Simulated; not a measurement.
# SbO6EuBa, PBE: a self-consistent calculation at fixed positions

Program: an electronic-structure code (development build), plane waves with its own PAW datasets. The cell is a crystal's, with a point defect. It was generated, and needn't be a real material.

## Input

Lengths are in Å, energies in eV and positions fractional. Keys for the starting density, mixing and convergence are left out.

```yaml
crystal:
  lattice:
    - [0.051698, 4.17056, 4.167135]
    - [4.238099, -0.062109, 4.280942]
    - [4.227314, 4.273582, -0.051325]
  atoms:
    - { symbol: Sb, position: [0.987489, 0.006112, 0.037169] }
    - { symbol: O, position: [0.815051, 0.207176, 0.2332] }
    - { symbol: O, position: [0.233515, 0.774129, 0.22603] }
    - { symbol: O, position: [0.209194, 0.775899, 0.763613] }
    - { symbol: O, position: [0.811109, 0.217132, 0.775537] }
    - { symbol: O, position: [0.236317, 0.168779, 0.791249] }
    - { symbol: O, position: [0.803647, 0.777525, 0.226656] }
    - { symbol: Eu, position: [0.491593, 0.514986, 0.484891] }
    - { symbol: Ba, position: [0.764982, 0.766439, 0.728613] }
kpoints:
  mp_grid: { grid: [4, 4, 4], shift: [0.0, 0.5, 0.5] }
magnetization:
  spin_polarized: false
scf:
  occupations: { method: fermi_dirac }
  lower_state_search: "off"
hamiltonian:
  pseudopotentials: { kind: paw }
  xc: pbe
basis:
  ecutwfc: 420
```

## Result

- Free energy: -24597.4352 eV per cell, -2733.0484 eV per atom (its zero depends on the PAW datasets)
- Energy extrapolated to zero smearing: -24597.0239 eV per cell
- Valence electrons: 78
- k-points at the start of the run: 32
- Spin: not polarised

Electrons near each atom are the smooth valence density's integral over a sphere (radii in Å: Sb 1.40, O 0.95, Eu 1.40, Ba 1.40). The spheres may overlap, only waves up to 11 Å⁻¹ are summed, and the values aren't ionic charges.

| Atom | Electrons |
|---|---|
| Sb 1 | 15.76 |
| O 2 | 5.90 |
| O 3 | 5.75 |
| O 4 | 5.54 |
| O 5 | 5.62 |
| O 6 | 5.74 |
| O 7 | 5.78 |
| Eu 8 | 14.67 |
| Ba 9 | 7.35 |

Long-wave Fourier components of the smooth valence density, as its integral over the cell times exp(-iG·r), in electrons:

| h k l | d, Å | Re | Im |
|---|---|---|---|
| 0 1 0 | 4.962 | 7.24 | 7.83 |
| 0 0 1 | 4.945 | 2.40 | 2.10 |
| 1 1 1 | 4.868 | 3.88 | -9.45 |
| 1 0 0 | 4.789 | 7.62 | 5.41 |
| 1 0 1 | 4.251 | 28.2 | -1.33 |
| 1 1 0 | 4.247 | 29.5 | -0.80 |
| 0 1 1 | 4.206 | 27.9 | -2.33 |
| 0 1 -1 | 3.065 | 14.5 | -2.58 |
| 1 2 1 | 3.011 | 14.7 | -5.28 |
| 1 1 2 | 3.005 | 12.4 | -1.57 |
| 1 -1 0 | 2.975 | 14.2 | 2.30 |
| 1 0 -1 | 2.966 | 13.4 | 1.67 |
| 2 1 1 | 2.947 | 14.3 | 1.87 |
| 1 2 0 | 2.595 | -5.74 | -2.72 |

This state isn't known to be the ground state.
